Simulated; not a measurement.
# Bi2Ga2Pd4, PBE: a self-consistent calculation at fixed positions

Program: an electronic-structure code (development build), plane waves with its own PAW datasets. The cell is a known structure type with other elements put in, at an estimated volume. It was generated, and needn't be a real material.

## Input

Lengths are in Å, energies in eV and positions fractional. Keys for the starting density, mixing and convergence are left out.

```yaml
crystal:
  lattice:
    - [0.0, 0.0, 5.89123]
    - [3.696593, -3.696593, 2.945615]
    - [3.696593, 3.696593, -2.945615]
  atoms:
    - { symbol: Bi, position: [0.25, 0.0, 0.0] }
    - { symbol: Bi, position: [0.75, 0.0, 0.0] }
    - { symbol: Ga, position: [0.75, 0.5, 0.5] }
    - { symbol: Ga, position: [0.25, 0.5, 0.5] }
    - { symbol: Pd, position: [0.657, 0.5, 0.814] }
    - { symbol: Pd, position: [0.157, 0.186, 0.5] }
    - { symbol: Pd, position: [0.343, 0.5, 0.186] }
    - { symbol: Pd, position: [0.843, 0.814, 0.5] }
kpoints:
  mp_grid: { grid: [4, 4, 4], shift: [0.0, 0.0, 0.0] }
magnetization:
  spin_polarized: false
scf:
  occupations: { method: methfessel_paxton, width: 0.0127 }
  lower_state_search: "off"
hamiltonian:
  pseudopotentials: { kind: paw }
  xc: pbe
basis:
  ecutwfc: 420
```

## Result

- Free energy: -60248.2803 eV per cell, -7531.0350 eV per atom (its zero depends on the PAW datasets)
- Energy extrapolated to zero smearing: -60248.2802 eV per cell
- Valence electrons: 128
- k-points at the start of the run: 13
- Spin: not polarised

Electrons near each atom are the smooth valence density's integral over a sphere (radii in Å: Bi 1.40, Ga 1.40, Pd 1.40). The spheres may overlap, only waves up to 11 Å⁻¹ are summed, and the values aren't ionic charges.

| Atom | Electrons |
|---|---|
| Bi 1 | 12.82 |
| Bi 2 | 12.82 |
| Ga 3 | 13.11 |
| Ga 4 | 13.11 |
| Pd 5 | 17.49 |
| Pd 6 | 17.49 |
| Pd 7 | 17.49 |
| Pd 8 | 17.49 |

Long-wave Fourier components of the smooth valence density, as its integral over the cell times exp(-iG·r), in electrons:

| h k l | d, Å | Re | Im |
|---|---|---|---|
| 0 0 1 | 5.228 | -17.9 | 0.00 |
| 0 1 0 | 5.228 | -17.9 | 0.00 |
| 0 1 1 | 3.697 | 18.4 | 0.00 |
| 0 1 -1 | 3.697 | 18.4 | 0.00 |
| 2 1 -1 | 2.946 | 12.7 | 0.00 |
| 1 0 1 | 2.883 | -34.7 | 0.00 |
| 1 0 -2 | 2.883 | 34.7 | 0.00 |
| 1 1 1 | 2.883 | 34.7 | 0.00 |
| 1 1 -2 | 2.883 | -34.7 | 0.00 |
| 1 2 0 | 2.883 | -34.7 | 0.00 |
| 1 2 -1 | 2.883 | 34.7 | 0.00 |
| 1 -1 0 | 2.883 | 34.7 | 0.00 |
| 1 -1 -1 | 2.883 | -34.7 | 0.00 |
| 0 0 2 | 2.614 | 36.2 | 0.00 |

This state isn't known to be the ground state.
